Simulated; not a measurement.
# O2S2La2Cu2, PBE: a self-consistent calculation at fixed positions

Program: an electronic-structure code (development build), plane waves with its own PAW datasets. The cell matches entry 1532334 of the Crystallography Open Database, at 1.048 times its volume per atom.

## Input

Lengths are in Å, energies in eV and positions fractional. Keys for the starting density, mixing and convergence are left out.

```yaml
crystal:
  lattice:
    - [4.05915, 0.0, 0.0]
    - [0.0, 4.05915, 0.0]
    - [0.0, 0.0, 8.651493]
  atoms:
    - { symbol: O, position: [0.25, 0.75, 0.0] }
    - { symbol: O, position: [0.75, 0.25, 0.0] }
    - { symbol: S, position: [0.25, 0.25, 0.661] }
    - { symbol: S, position: [0.75, 0.75, 0.339] }
    - { symbol: La, position: [0.25, 0.25, 0.1478] }
    - { symbol: La, position: [0.75, 0.75, 0.8522] }
    - { symbol: Cu, position: [0.25, 0.75, 0.5] }
    - { symbol: Cu, position: [0.75, 0.25, 0.5] }
kpoints:
  mp_grid: { grid: [5, 5, 2], shift: [0.5, 0.5, 0.5] }
magnetization:
  spin_polarized: false
scf:
  occupations: { method: fermi_dirac }
  lower_state_search: "off"
hamiltonian:
  pseudopotentials: { kind: paw }
  xc: pbe
basis:
  ecutwfc: 420
```

## Result

- Free energy: -28700.8575 eV per cell, -3587.6072 eV per atom (its zero depends on the PAW datasets)
- Energy extrapolated to zero smearing: -28700.8575 eV per cell
- Valence electrons: 84
- k-points at the start of the run: 6
- Spin: not polarised

Electrons near each atom are the smooth valence density's integral over a sphere (radii in Å: O 0.95, S 1.32, La 1.40, Cu 1.40). The spheres may overlap, only waves up to 11 Å⁻¹ are summed, and the values aren't ionic charges.

| Atom | Electrons |
|---|---|
| O 1 | 5.70 |
| O 2 | 5.70 |
| S 3 | 5.37 |
| S 4 | 5.37 |
| La 5 | 8.27 |
| La 6 | 8.27 |
| Cu 7 | 18.44 |
| Cu 8 | 18.44 |

Long-wave Fourier components of the smooth valence density, as its integral over the cell times exp(-iG·r), in electrons:

| h k l | d, Å | Re | Im |
|---|---|---|---|
| 0 0 1 | 8.652 | -19.3 | 0.00 |
| 0 0 2 | 4.326 | 36.6 | 0.00 |
| 0 1 1 | 3.675 | -2.64 | 0.00 |
| 0 1 -1 | 3.675 | 2.64 | 0.00 |
| 1 0 1 | 3.675 | -2.64 | 0.00 |
| 1 0 -1 | 3.675 | 2.64 | 0.00 |
| 0 1 2 | 2.960 | -12.2 | 0.00 |
| 0 1 -2 | 2.960 | 12.2 | 0.00 |
| 1 0 2 | 2.960 | -12.2 | 0.00 |
| 1 0 -2 | 2.960 | 12.2 | 0.00 |
| 0 0 3 | 2.884 | -22.0 | 0.00 |
| 1 1 0 | 2.870 | 25.1 | 0.00 |
| 1 -1 0 | 2.870 | -25.1 | 0.00 |
| 1 1 1 | 2.724 | -21.1 | 0.00 |

This state isn't known to be the ground state.
